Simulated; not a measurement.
# Li2Yb2F8, a composed functional: a self-consistent calculation at fixed positions

Program: an electronic-structure code (development build), plane waves with its own PAW datasets. The cell is a slab in vacuum. It was generated, and needn't be a real material.

## Input

Lengths are in Å, energies in eV and positions fractional. Keys for the starting density, mixing and convergence are left out.

```yaml
crystal:
  lattice:
    - [5.242562, 0.0, 0.0]
    - [0.00185, 5.230633, 0.0]
    - [0.0, 0.0, 21.57706102]
  atoms:
    - { symbol: Li, position: [0.408141, 0.150934, 0.39393688] }
    - { symbol: Li, position: [0.91856, 0.167674, 0.52254293] }
    - { symbol: Yb, position: [0.907269, 0.671252, 0.39754991] }
    - { symbol: Yb, position: [0.40862, 0.673091, 0.51935707] }
    - { symbol: F, position: [0.086514, 0.874278, 0.48098684] }
    - { symbol: F, position: [0.630893, 0.497851, 0.60606313] }
    - { symbol: F, position: [0.731687, 0.44964, 0.48462734] }
    - { symbol: F, position: [0.210546, 0.812935, 0.60368664] }
    - { symbol: F, position: [0.262352, 0.441261, 0.44320199] }
    - { symbol: F, position: [0.185001, 0.321711, 0.55891304] }
    - { symbol: F, position: [0.573259, 0.883026, 0.4384157] }
    - { symbol: F, position: [0.63199, 0.022952, 0.56655378] }
kpoints:
  mp_grid: { grid: [4, 4, 1], shift: [0.0, 0.5, 0.0] }
magnetization:
  spin_polarized: false
scf:
  occupations: { method: fermi_dirac }
  lower_state_search: standard
hamiltonian:
  pseudopotentials: { kind: paw }
  xc: { exchange: r2scan, correlation: pbesol }
efield:
  axis: 3
  dipole_correction: true
basis:
  ecutwfc: 500
```

## Result

- Free energy: -34543.0043 eV per cell, -2878.5837 eV per atom (its zero depends on the PAW datasets)
- Energy extrapolated to zero smearing: -34542.6541 eV per cell
- Valence electrons: 110
- k-points at the start of the run: 8
- Spin: not polarised

Electrons near each atom are the smooth valence density's integral over a sphere (radii in Å: Li 1.40, Yb 1.40, F 0.96). The spheres may overlap, only waves up to 11 Å⁻¹ are summed, and the values aren't ionic charges.

| Atom | Electrons |
|---|---|
| Li 1 | 2.80 |
| Li 2 | 3.70 |
| Yb 3 | 21.95 |
| Yb 4 | 21.96 |
| F 5 | 6.78 |
| F 6 | 6.46 |
| F 7 | 6.76 |
| F 8 | 6.51 |
| F 9 | 6.77 |
| F 10 | 6.65 |
| F 11 | 6.78 |
| F 12 | 6.60 |

Long-wave Fourier components of the smooth valence density, as the integral over the cell of the density times exp(-iG·r), in electrons:

| h k l | d, Å | Re | Im |
|---|---|---|---|
| 0 0 1 | 21.577 | -98.5 | -5.13 |
| 0 0 2 | 10.789 | 68.8 | 7.25 |
| 0 0 3 | 7.192 | -32.7 | -5.41 |
| 0 0 4 | 5.394 | 2.41 | 0.69 |
| 1 0 0 | 5.243 | -6.05 | -3.18 |
| 0 1 0 | 5.231 | -19.9 | 35.8 |
| 1 0 1 | 5.094 | 14.9 | -6.96 |
| 1 0 -1 | 5.094 | 0.41 | 16.2 |
| 0 1 1 | 5.083 | 25.4 | -27.9 |
| 0 1 -1 | 5.083 | 9.72 | -34.8 |
| 1 0 2 | 4.715 | -23.3 | 10.4 |
| 1 0 -2 | 4.715 | 0.20 | -26.6 |
| 0 1 2 | 4.707 | -24.3 | 14.3 |
| 0 1 -2 | 4.707 | 1.06 | 25.7 |

This state isn't known to be the ground state.
